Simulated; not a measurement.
# Pr2Sb2, PBE +U: a self-consistent calculation at fixed positions

Program: an electronic-structure code (development build), plane waves with its own PAW datasets. The cell is a known structure type with other elements put in, at an estimated volume. It was generated, and needn't be a real material.

## Input

Lengths are in Å, energies in eV and positions fractional. Keys for the starting density, mixing and convergence are left out.

```yaml
crystal:
  lattice:
    - [3.12076211, 3.12076211, 0.0]
    - [-3.12076211, 3.12076211, 0.0]
    - [0.0, 0.0, 6.24152422]
  atoms:
    - { symbol: Pr, position: [0.0, 0.0, 0.0], spin: 2.0 }
    - { symbol: Pr, position: [0.5, 0.5, 0.5], spin: -2.0 }
    - { symbol: Sb, position: [0.0, 0.0, 0.5] }
    - { symbol: Sb, position: [0.5, 0.5, 0.0] }
kpoints:
  mp_grid: { grid: [4, 4, 3], shift: [0.0, 0.0, 0.0] }
magnetization:
  spin_polarized: true
scf:
  occupations: { method: fermi_dirac, width: 0.0178 }
hamiltonian:
  pseudopotentials: { kind: paw }
  xc: pbe
  hubbard:
    sites: [{ species: Pr, l: f, u_eff: 6.92 }]
    projectors: all-electron-ortho-atomic
basis:
  ecutwfc: 420
```

## Result

- Free energy: -26840.9363 eV per cell, -6710.2341 eV per atom (its zero depends on the PAW datasets)
- Energy extrapolated to zero smearing: -26840.9355 eV per cell
- Valence electrons: 56
- k-points at the start of the run: 26 (the crystal's symmetry wasn't imposed)
- Spin: collinear
- Total spin moment of the cell: about 0.0 μB

Electrons near each atom are the smooth valence density's integral over a sphere (radii in Å: Pr 1.40, Sb 1.40). The spheres may overlap, only waves up to 11 Å⁻¹ are summed, and the values aren't ionic charges. The spin moments are the program's own, from other spheres that don't overlap.

| Atom | Electrons | Spin moment, μB |
|---|---|---|
| Pr 1 | 10.39 | 1.99 |
| Pr 2 | 10.39 | -1.99 |
| Sb 3 | 13.33 | 0.03 |
| Sb 4 | 13.33 | -0.03 |

Long-wave Fourier components of the smooth valence density, as its integral over the cell times exp(-iG·r), in electrons:

| h k l | d, Å | Re | Im |
|---|---|---|---|
| 0 1 1 | 3.603 | -6.62 | 0.00 |
| 0 1 -1 | 3.603 | -6.62 | 0.00 |
| 1 0 1 | 3.603 | -6.62 | 0.00 |
| 1 0 -1 | 3.603 | -6.62 | 0.00 |
| 0 0 2 | 3.121 | 30.1 | 0.00 |
| 1 1 0 | 3.121 | 30.0 | 0.00 |
| 1 -1 0 | 3.121 | 30.0 | 0.00 |
| 0 2 0 | 2.207 | 19.3 | 0.00 |
| 1 1 2 | 2.207 | 19.3 | 0.00 |
| 1 1 -2 | 2.207 | 19.3 | 0.00 |
| 1 -1 2 | 2.207 | 19.3 | 0.00 |
| 1 -1 -2 | 2.207 | 19.3 | 0.00 |
| 2 0 0 | 2.207 | 19.3 | 0.00 |
| 0 1 3 | 1.882 | -6.67 | 0.00 |

This state isn't known to be the ground state. An open f shell has many self-consistent states, and a run often ends in a higher one.
